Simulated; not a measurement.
# Mn3As, r2SCAN: a self-consistent calculation at fixed positions

Program: an electronic-structure code (development build), plane waves with its own PAW datasets. The cell is a known structure type with other elements put in, then strained and with its atoms displaced. It was generated, and needn't be a real material.

## Input

Lengths are in Å, energies in eV and positions fractional. Keys for the starting density, mixing and convergence are left out.

```yaml
crystal:
  lattice:
    - [3.869663, -0.001586, 0.000125]
    - [-0.001586, 3.860933, -0.002644]
    - [0.000125, -0.002644, 3.877913]
  atoms:
    - { symbol: Mn, position: [0.007308, 0.513278, 0.500239] }
    - { symbol: Mn, position: [0.512884, 0.978718, 0.521776] }
    - { symbol: Mn, position: [0.517288, 0.469834, 0.027408] }
    - { symbol: As, position: [0.004279, 0.974342, 0.017053] }
kpoints:
  mp_grid: { grid: [5, 5, 5], shift: [0.5, 0.5, 0.0] }
magnetization:
  spin_polarized: false
scf:
  occupations: { method: methfessel_paxton, width: 0.0116 }
  lower_state_search: "off"
hamiltonian:
  pseudopotentials: { kind: paw }
  xc: r2scan
basis:
  ecutwfc: 500
```

## Result

- Free energy: -16572.4704 eV per cell, -4143.1176 eV per atom (its zero depends on the PAW datasets)
- Energy extrapolated to zero smearing: -16572.4704 eV per cell
- Valence electrons: 60
- k-points at the start of the run: 63
- Spin: not polarised

Electrons near each atom are the smooth valence density's integral over a sphere (radii in Å: Mn 1.40, As 1.40). The spheres may overlap, only waves up to 11 Å⁻¹ are summed, and the values aren't ionic charges.

| Atom | Electrons |
|---|---|
| Mn 1 | 14.46 |
| Mn 2 | 14.43 |
| Mn 3 | 14.44 |
| As 4 | 14.20 |

Long-wave Fourier components of the smooth valence density, as its integral over the cell times exp(-iG·r), in electrons:

| h k l | d, Å | Re | Im |
|---|---|---|---|
| 0 0 1 | 3.878 | -0.53 | -1.64 |
| 1 0 0 | 3.870 | -0.30 | 1.41 |
| 0 1 0 | 3.861 | -0.41 | 2.20 |
| 1 0 1 | 2.739 | -0.24 | -0.21 |
| 1 0 -1 | 2.739 | -0.34 | 1.13 |
| 0 1 -1 | 2.738 | 0.30 | -4.44 |
| 1 -1 0 | 2.734 | -0.69 | -2.96 |
| 0 1 1 | 2.734 | -0.36 | -0.47 |
| 1 1 0 | 2.732 | -0.33 | 2.82 |
| 1 -1 1 | 2.236 | 31.1 | -8.61 |
| 1 1 -1 | 2.234 | 32.1 | 4.46 |
| 1 -1 -1 | 2.234 | 32.7 | -2.01 |
| 1 1 1 | 2.232 | 32.6 | -2.32 |
| 0 0 2 | 1.939 | 27.7 | -5.88 |

This state isn't known to be the ground state.
